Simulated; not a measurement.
# BrTl, a composed functional: a self-consistent calculation at fixed positions

Program: an electronic-structure code (development build), plane waves with its own PAW datasets. The cell is a known structure type with other elements put in, then strained and with its atoms displaced. It was generated, and needn't be a real material.

## Input

Lengths are in Å, energies in eV and positions fractional. Keys for the starting density, mixing and convergence are left out.

```yaml
crystal:
  lattice:
    - [-0.054817, 3.158383, 3.170121]
    - [3.094317, -0.085925, 3.201229]
    - [3.001001, 3.096175, 0.00739]
  atoms:
    - { symbol: Br, position: [0.957349, 0.015796, 0.972503] }
    - { symbol: Tl, position: [0.27801, 0.230813, 0.245597] }
kpoints:
  mp_grid: { grid: [5, 5, 5], shift: [0.0, 0.5, 0.5] }
magnetization:
  spin_polarized: false
scf:
  occupations: { method: methfessel_paxton, width: 0.0382 }
  lower_state_search: "off"
hamiltonian:
  pseudopotentials: { kind: paw }
  xc: { exchange: r2scan, correlation: pbe }
basis:
  ecutwfc: 500
```

## Result

- Free energy: -14248.9061 eV per cell, -7124.4530 eV per atom (its zero depends on the PAW datasets)
- Energy extrapolated to zero smearing: -14248.9061 eV per cell
- Valence electrons: 20
- k-points at the start of the run: 63
- Spin: not polarised

Electrons near each atom are the smooth valence density's integral over a sphere (radii in Å: Br 1.40, Tl 1.40). The spheres may overlap, only waves up to 11 Å⁻¹ are summed, and the values aren't ionic charges.

| Atom | Electrons |
|---|---|
| Br 1 | 6.35 |
| Tl 2 | 11.44 |

Long-wave Fourier components of the smooth valence density, as its integral over the cell times exp(-iG·r), in electrons:

| h k l | d, Å | Re | Im |
|---|---|---|---|
| 0 1 0 | 3.709 | 4.94 | -8.76 |
| 1 0 0 | 3.660 | 2.39 | -7.15 |
| 1 1 1 | 3.575 | 3.81 | 9.47 |
| 0 0 1 | 3.562 | 4.00 | -7.49 |
| 1 1 0 | 3.182 | -4.24 | 0.95 |
| 1 0 1 | 3.167 | -4.42 | 2.37 |
| 0 1 1 | 3.072 | -4.08 | -0.82 |
| 1 -1 0 | 2.260 | 5.85 | -0.89 |
| 0 1 -1 | 2.253 | 6.05 | 0.06 |
| 2 1 1 | 2.237 | 5.68 | -0.19 |
| 1 2 1 | 2.224 | 5.92 | 0.73 |
| 1 0 -1 | 2.197 | 5.67 | -0.80 |
| 1 1 2 | 2.155 | 5.41 | 0.55 |
| 1 -1 1 | 1.937 | -0.42 | -3.16 |

This state isn't known to be the ground state.
